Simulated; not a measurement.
# Eu2Cl4, r2SCAN: a self-consistent calculation at fixed positions

Program: an electronic-structure code (development build), plane waves with its own PAW datasets. The cell is a known structure type with other elements put in, at an estimated volume. It was generated, and needn't be a real material.

## Input

Lengths are in Å, energies in eV and positions fractional. Keys for the starting density, mixing and convergence are left out.

```yaml
crystal:
  lattice:
    - [3.50659382, 3.50659382, 0.0]
    - [-3.50659382, 3.50659382, 0.0]
    - [0.0, 0.0, 7.01318764]
  atoms:
    - { symbol: Eu, position: [0.0, 0.0, 0.0], spin: 7.0 }
    - { symbol: Eu, position: [0.5, 0.5, 0.5], spin: 7.0 }
    - { symbol: Cl, position: [0.5, 0.0, 0.25] }
    - { symbol: Cl, position: [0.0, 0.5, 0.75] }
    - { symbol: Cl, position: [0.5, 0.0, 0.75] }
    - { symbol: Cl, position: [0.0, 0.5, 0.25] }
kpoints:
  mp_grid: { grid: [4, 4, 3], shift: [0.0, 0.0, 0.5] }
magnetization:
  spin_polarized: true
scf:
  occupations: { method: fermi_dirac, width: 0.0105 }
hamiltonian:
  pseudopotentials: { kind: paw }
  xc: r2scan
basis:
  ecutwfc: 500
```

## Result

- Free energy: -21910.9776 eV per cell, -3651.8296 eV per atom (its zero depends on the PAW datasets)
- Energy extrapolated to zero smearing: -21910.9776 eV per cell
- Valence electrons: 62
- k-points at the start of the run: 12
- Spin: collinear
- Total spin moment of the cell: about 14.0 μB

Electrons near each atom are the smooth valence density's integral over a sphere (radii in Å: Eu 1.40, Cl 1.28). The spheres may overlap, only waves up to 11 Å⁻¹ are summed, and the values aren't ionic charges. The spin moments are the program's own, from other spheres that don't overlap.

| Atom | Electrons | Spin moment, μB |
|---|---|---|
| Eu 1 | 14.76 | 6.91 |
| Eu 2 | 14.76 | 6.91 |
| Cl 3 | 6.27 | -0.02 |
| Cl 4 | 6.27 | -0.02 |
| Cl 5 | 6.27 | -0.02 |
| Cl 6 | 6.27 | -0.02 |

Long-wave Fourier components of the smooth valence density, as the integral over the cell of the density times exp(-iG·r), in electrons:

| h k l | d, Å | Re | Im |
|---|---|---|---|
| 0 1 1 | 4.049 | 24.1 | 0.00 |
| 0 1 -1 | 4.049 | 24.1 | 0.00 |
| 1 0 1 | 4.049 | 24.1 | 0.00 |
| 1 0 -1 | 4.049 | 24.1 | 0.00 |
| 1 1 0 | 3.507 | 4.82 | 0.00 |
| 0 0 2 | 3.507 | 4.82 | 0.00 |
| 1 -1 0 | 3.507 | 4.82 | 0.00 |
| 0 2 0 | 2.479 | 26.5 | 0.00 |
| 1 1 2 | 2.479 | 26.5 | 0.00 |
| 1 1 -2 | 2.479 | 26.5 | 0.00 |
| 1 -1 2 | 2.479 | 26.5 | 0.00 |
| 1 -1 -2 | 2.479 | 26.5 | 0.00 |
| 2 0 0 | 2.479 | 26.5 | 0.00 |
| 0 1 3 | 2.115 | 13.3 | 0.00 |

This state isn't known to be the ground state.
